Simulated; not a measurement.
# Te4Os2Li2, PBE: a self-consistent calculation at fixed positions

Program: an electronic-structure code (development build), plane waves with its own PAW datasets. The cell is a known structure type with other elements put in, then strained and with its atoms displaced. It was generated, and needn't be a real material.

## Input

Lengths are in Å, energies in eV and positions fractional. Keys for the starting density, mixing and convergence are left out.

```yaml
crystal:
  lattice:
    - [0.05023, 6.357983, 0.140459]
    - [6.449442, 0.05023, -0.109162]
    - [3.350292, 3.074848, -6.032968]
  atoms:
    - { symbol: Te, position: [0.367345, 0.358543, 0.758529] }
    - { symbol: Te, position: [0.650392, 0.139018, 0.246456] }
    - { symbol: Te, position: [0.881825, 0.88318, 0.746289] }
    - { symbol: Te, position: [0.103211, 0.618904, 0.244435] }
    - { symbol: Os, position: [0.994367, 0.004468, 0.011569] }
    - { symbol: Os, position: [0.754091, 0.249941, 0.494947] }
    - { symbol: Li, position: [0.487796, 0.493121, 0.015093] }
    - { symbol: Li, position: [0.248163, 0.749671, 0.493477] }
kpoints:
  mp_grid: { grid: [3, 3, 3], shift: [0.0, 0.0, 0.5] }
magnetization:
  spin_polarized: false
scf:
  occupations: { method: gaussian, width: 0.151 }
  lower_state_search: "off"
hamiltonian:
  pseudopotentials: { kind: paw }
  xc: pbe
basis:
  ecutwfc: 420
```

## Result

- Free energy: -51096.8271 eV per cell, -6387.1034 eV per atom (its zero depends on the PAW datasets)
- Energy extrapolated to zero smearing: -51096.7856 eV per cell
- Valence electrons: 102
- k-points at the start of the run: 14
- Spin: not polarised

Electrons near each atom are the smooth valence density's integral over a sphere (radii in Å: Te 1.40, Os 1.40, Li 1.40). The spheres may overlap, only waves up to 11 Å⁻¹ are summed, and the values aren't ionic charges.

| Atom | Electrons |
|---|---|
| Te 1 | 14.11 |
| Te 2 | 14.18 |
| Te 3 | 14.11 |
| Te 4 | 14.19 |
| Os 5 | 14.64 |
| Os 6 | 14.65 |
| Li 7 | 2.66 |
| Li 8 | 2.59 |

Long-wave Fourier components of the smooth valence density, as its integral over the cell times exp(-iG·r), in electrons:

| h k l | d, Å | Re | Im |
|---|---|---|---|
| 0 0 1 | 6.042 | 1.17 | -1.75 |
| 0 1 1 | 5.769 | 10.1 | 11.9 |
| 1 0 0 | 5.728 | 15.2 | 13.3 |
| 0 1 0 | 5.609 | 11.3 | -14.1 |
| 1 0 1 | 5.524 | 14.0 | -14.1 |
| 1 1 1 | 4.563 | -0.52 | -1.48 |
| 1 -1 0 | 4.487 | 0.08 | 0.25 |
| 1 -1 -1 | 3.700 | 25.1 | -42.9 |
| 1 1 0 | 3.654 | 25.6 | 43.0 |
| 1 1 2 | 3.628 | 25.6 | -43.8 |
| 1 -1 1 | 3.512 | 24.7 | 42.1 |
| 1 0 -1 | 3.471 | 4.43 | -6.58 |
| 0 1 2 | 3.469 | 9.81 | -8.66 |
| 0 1 -1 | 3.365 | 7.55 | 5.68 |

This state isn't known to be the ground state.
